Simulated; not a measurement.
# Ag2Ge2Ca, PBE: a self-consistent calculation at fixed positions

Program: an electronic-structure code (development build), plane waves with its own PAW datasets. The cell is strained, with displaced atoms. It was generated, and needn't be a real material.

## Input

Lengths are in Å, energies in eV and positions fractional. Keys for the starting density, mixing and convergence are left out.

```yaml
crystal:
  lattice:
    - [-0.0099, 4.205528, -0.010063]
    - [4.291932, -0.0099, -0.008509]
    - [2.151755, 2.110514, -5.347838]
  atoms:
    - { symbol: Ag, position: [0.743199, 0.193307, 0.498072] }
    - { symbol: Ag, position: [0.23202, 0.777344, 0.484325] }
    - { symbol: Ge, position: [0.366366, 0.321765, 0.266591] }
    - { symbol: Ge, position: [0.592072, 0.614923, 0.759008] }
    - { symbol: Ca, position: [0.972851, 0.008368, 0.985571] }
kpoints:
  mp_grid: { grid: [5, 5, 4], shift: [0.5, 0.0, 0.5] }
magnetization:
  spin_polarized: false
scf:
  occupations: { method: fermi_dirac }
  lower_state_search: "off"
hamiltonian:
  pseudopotentials: { kind: paw }
  xc: pbe
basis:
  ecutwfc: 420
```

## Result

- Free energy: -25587.9810 eV per cell, -5117.5962 eV per atom (its zero depends on the PAW datasets)
- Energy extrapolated to zero smearing: -25587.9500 eV per cell
- Valence electrons: 76
- k-points at the start of the run: 50
- Spin: not polarised

Electrons near each atom are the smooth valence density's integral over a sphere (radii in Å: Ag 1.40, Ge 1.40, Ca 1.40). The spheres may overlap, only waves up to 11 Å⁻¹ are summed, and the values aren't ionic charges.

| Atom | Electrons |
|---|---|
| Ag 1 | 18.41 |
| Ag 2 | 18.49 |
| Ge 3 | 13.40 |
| Ge 4 | 13.13 |
| Ca 5 | 8.42 |

Long-wave Fourier components of the smooth valence density, as its integral over the cell times exp(-iG·r), in electrons:

| h k l | d, Å | Re | Im |
|---|---|---|---|
| 0 0 1 | 5.338 | -25.6 | -1.05 |
| 0 1 1 | 3.988 | -16.9 | -2.77 |
| 0 1 0 | 3.977 | 1.38 | -2.31 |
| 1 0 1 | 3.919 | -9.72 | 0.74 |
| 1 0 0 | 3.906 | -8.92 | -0.94 |
| 1 -1 0 | 3.011 | 0.18 | 0.29 |
| 1 1 1 | 2.997 | 0.00 | 0.38 |
| 0 1 2 | 2.745 | 21.0 | 1.95 |
| 0 1 -1 | 2.734 | 12.2 | 3.09 |
| 1 0 2 | 2.723 | 22.0 | 1.87 |
| 1 0 -1 | 2.710 | 17.1 | 2.95 |
| 0 0 2 | 2.669 | 9.80 | 6.35 |
| 1 -1 1 | 2.623 | 21.8 | 3.03 |
| 1 -1 -1 | 2.622 | 30.0 | -0.82 |

This state isn't known to be the ground state.
